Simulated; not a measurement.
# InAg2Ce, ωPBEh: a self-consistent calculation at fixed positions

Program: an electronic-structure code (development build), plane waves with its own PAW datasets. The cell is strained, with displaced atoms. It was generated, and needn't be a real material.

## Input

Lengths are in Å, energies in eV and positions fractional. Keys for the starting density, mixing and convergence are left out.

```yaml
crystal:
  lattice:
    - [0.051916, 3.53138, 3.557152]
    - [3.634966, 0.035037, 3.574032]
    - [3.584859, 3.498153, 0.085144]
  atoms:
    - { symbol: In, position: [0.508361, 0.515988, 0.495639] }
    - { symbol: Ag, position: [0.207184, 0.367172, 0.182459] }
    - { symbol: Ag, position: [0.751988, 0.774687, 0.690633] }
    - { symbol: Ce, position: [0.979816, 0.056109, 0.963918], spin: 1.0 }
kpoints:
  mp_grid: { grid: [5, 5, 5], shift: [0, 0, 0] }
magnetization:
  spin_polarized: true
scf:
  occupations: { method: fermi_dirac }
hamiltonian:
  pseudopotentials: { kind: paw }
  xc: wpbeh
basis:
  ecutwfc: 420
```

## Result

- Free energy: -27356.7476 eV per cell, -6839.1869 eV per atom (its zero depends on the PAW datasets)
- Energy extrapolated to zero smearing: -27356.7239 eV per cell
- Valence electrons: 63
- k-points at the start of the run: 63
- Spin: collinear
- Total spin moment of the cell: about 1.1 μB

Electrons near each atom are the smooth valence density's integral over a sphere (radii in Å: In 1.40, Ag 1.40, Ce 1.40). The spheres may overlap, only waves up to 11 Å⁻¹ are summed, and the values aren't ionic charges. The spin moments are the program's own, from other spheres that don't overlap.

| Atom | Electrons | Spin moment, μB |
|---|---|---|
| In 1 | 11.50 | 0.00 |
| Ag 2 | 18.20 | 0.01 |
| Ag 3 | 18.17 | 0.01 |
| Ce 4 | 9.35 | 0.98 |

Long-wave Fourier components of the smooth valence density, as its integral over the cell times exp(-iG·r), in electrons:

| h k l | d, Å | Re | Im |
|---|---|---|---|
| 1 1 1 | 4.147 | 1.23 | 1.50 |
| 0 1 0 | 4.091 | -10.8 | 2.31 |
| 1 0 0 | 4.068 | 1.52 | 1.91 |
| 0 0 1 | 4.016 | -2.12 | 1.56 |
| 0 1 1 | 3.583 | -12.8 | -0.09 |
| 1 1 0 | 3.521 | -12.2 | 6.07 |
| 1 0 1 | 3.497 | -9.93 | -12.1 |
| 1 2 1 | 2.548 | 28.1 | -9.75 |
| 2 1 1 | 2.506 | 30.5 | 3.81 |
| 1 1 2 | 2.503 | 28.4 | 10.1 |
| 1 -1 0 | 2.502 | 25.6 | 12.4 |
| 1 0 -1 | 2.476 | 29.8 | -6.50 |
| 0 1 -1 | 2.458 | 22.0 | -17.5 |
| 1 2 2 | 2.174 | -10.1 | 0.54 |

This state isn't known to be the ground state. A hybrid can settle in a wrong state on a partly filled d or f shell, so these values are doubtful.
